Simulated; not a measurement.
# TiNaO2, a composed functional: a self-consistent calculation at fixed positions

Program: an electronic-structure code (development build), plane waves with its own PAW datasets. The cell is a known structure type with other elements put in, at an estimated volume. It was generated, and needn't be a real material.

## Input

Lengths are in Å, energies in eV and positions fractional. Keys for the starting density, mixing and convergence are left out.

```yaml
crystal:
  lattice:
    - [1.516606, 2.626838, 0.0]
    - [-1.516606, 2.626838, 0.0]
    - [0.0, -1.751222, 5.524609]
  atoms:
    - { symbol: Ti, position: [0.5, 0.5, 0.5], spin: 1.0 }
    - { symbol: Na, position: [0.0, 0.0, 0.0] }
    - { symbol: O, position: [0.235, 0.235, 0.705] }
    - { symbol: O, position: [0.765, 0.765, 0.295] }
kpoints:
  mp_grid: { grid: [7, 7, 3], shift: [0, 0, 0] }
magnetization:
  spin_polarized: true
scf:
  occupations: { method: fermi_dirac, width: 0.0215 }
hamiltonian:
  pseudopotentials: { kind: paw }
  xc:
    exchange: pbe
    correlation: pbe
    exx: { coeff: 0.351, omega: 0.241 }
basis:
  ecutwfc: 420
```

## Result

- Free energy: -5125.2848 eV per cell, -1281.3212 eV per atom (its zero depends on the PAW datasets)
- Energy extrapolated to zero smearing: -5125.2848 eV per cell
- Valence electrons: 33
- k-points at the start of the run: 44
- Spin: collinear
- Total spin moment of the cell: about 1.0 μB

Electrons near each atom are the smooth valence density's integral over a sphere (radii in Å: Ti 1.40, Na 1.40, O 0.95). The spheres may overlap, only waves up to 11 Å⁻¹ are summed, and the values aren't ionic charges. The spin moments are the program's own, from other spheres that don't overlap.

| Atom | Electrons | Spin moment, μB |
|---|---|---|
| Ti 1 | 11.34 | 0.73 |
| Na 2 | 8.47 | 0.00 |
| O 3 | 5.78 | 0.01 |
| O 4 | 5.78 | 0.01 |

Long-wave Fourier components of the smooth valence density, as its integral over the cell times exp(-iG·r), in electrons:

| h k l | d, Å | Re | Im |
|---|---|---|---|
| 0 0 1 | 5.525 | -5.08 | 0.00 |
| 0 0 2 | 2.762 | 5.76 | 0.00 |
| 1 0 0 | 2.595 | 0.60 | 0.00 |
| 0 1 0 | 2.595 | 0.60 | 0.00 |
| 1 1 -1 | 2.595 | 0.60 | 0.00 |
| 1 0 -1 | 2.504 | 4.57 | 0.00 |
| 0 1 -1 | 2.504 | 4.57 | 0.00 |
| 1 1 0 | 2.504 | 4.57 | 0.00 |
| 0 1 1 | 2.219 | 17.7 | 0.00 |
| 1 0 1 | 2.219 | 17.7 | 0.00 |
| 1 1 -2 | 2.219 | 17.7 | 0.00 |
| 0 1 -2 | 2.059 | 3.38 | 0.00 |
| 1 0 -2 | 2.059 | 3.38 | 0.00 |
| 1 1 1 | 2.059 | 3.38 | 0.00 |

This state isn't known to be the ground state.
